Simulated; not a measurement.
# Sr2V2O6, r2SCAN: a self-consistent calculation at fixed positions

Program: an electronic-structure code (development build), plane waves with its own PAW datasets. The cell is a known structure type with other elements put in, at an estimated volume. It was generated, and needn't be a real material.

## Input

Lengths are in Å, energies in eV and positions fractional. Keys for the starting density, mixing and convergence are left out.

```yaml
crystal:
  lattice:
    - [4.054392, 4.054392, 0.0]
    - [4.054392, -4.054392, 0.0]
    - [0.0, 0.0, 4.054392]
  atoms:
    - { symbol: Sr, position: [0.0, 0.0, 0.0], spin: 2.22 }
    - { symbol: Sr, position: [0.5, 0.5, 0.0], spin: 2.22 }
    - { symbol: V, position: [0.0, 0.5, 0.5], spin: 2.22 }
    - { symbol: V, position: [0.5, 0.0, 0.5], spin: 2.22 }
    - { symbol: O, position: [0.0, 0.5, 0.0], spin: 2.22 }
    - { symbol: O, position: [0.5, 0.0, 0.0], spin: 2.22 }
    - { symbol: O, position: [0.25, 0.75, 0.5], spin: 2.22 }
    - { symbol: O, position: [0.75, 0.25, 0.5], spin: 2.22 }
    - { symbol: O, position: [0.25, 0.25, 0.5], spin: 2.22 }
    - { symbol: O, position: [0.75, 0.75, 0.5], spin: 2.22 }
kpoints:
  mp_grid: { grid: [3, 3, 5], shift: [0.5, 0.5, 0.5] }
magnetization:
  spin_polarized: true
scf:
  occupations: { method: fermi_dirac }
  lower_state_search: "off"
hamiltonian:
  pseudopotentials: { kind: paw }
  xc: r2scan
basis:
  ecutwfc: 500
```

## Result

- Free energy: -16369.0911 eV per cell, -1636.9091 eV per atom (its zero depends on the PAW datasets)
- Valence electrons: 82
- Spin: collinear
- Total spin moment of the cell: about 2.0 μB

Electrons near each atom are the smooth valence density's integral over a sphere (radii in Å: Sr 1.40, V 1.40, O 0.95). The spheres may overlap, only waves up to 11 Å⁻¹ are summed, and the values aren't ionic charges. The spin moments are the program's own, from other spheres that don't overlap.

| Atom | Electrons | Spin moment, μB |
|---|---|---|
| Sr 1 | 7.96 | 0.00 |
| Sr 2 | 7.96 | 0.00 |
| V 3 | 12.53 | 0.93 |
| V 4 | 12.53 | 0.93 |
| O 5 | 5.67 | -0.05 |
| O 6 | 5.67 | -0.05 |
| O 7 | 5.66 | -0.05 |
| O 8 | 5.66 | -0.05 |
| O 9 | 5.66 | -0.05 |
| O 10 | 5.66 | -0.05 |

Long-wave Fourier components of the smooth valence density, as its integral over the cell times exp(-iG·r), in electrons:

| h k l | d, Å | Re | Im |
|---|---|---|---|
| 0 0 1 | 4.054 | -17.4 | 0.00 |
| 1 1 0 | 4.054 | -17.5 | 0.00 |
| 1 -1 0 | 4.054 | -17.5 | 0.00 |
| 0 2 0 | 2.867 | 15.7 | 0.00 |
| 1 1 1 | 2.867 | 15.7 | 0.00 |
| 1 1 -1 | 2.867 | 15.7 | 0.00 |
| 1 -1 1 | 2.867 | 15.7 | 0.00 |
| 1 -1 -1 | 2.867 | 15.7 | 0.00 |
| 2 0 0 | 2.867 | 15.7 | 0.00 |
| 0 2 1 | 2.341 | 15.2 | 0.00 |
| 0 2 -1 | 2.341 | 15.2 | 0.00 |
| 2 0 1 | 2.341 | 15.2 | 0.00 |
| 2 0 -1 | 2.341 | 15.2 | 0.00 |
| 0 0 2 | 2.027 | 34.6 | 0.00 |

This state isn't known to be the ground state.
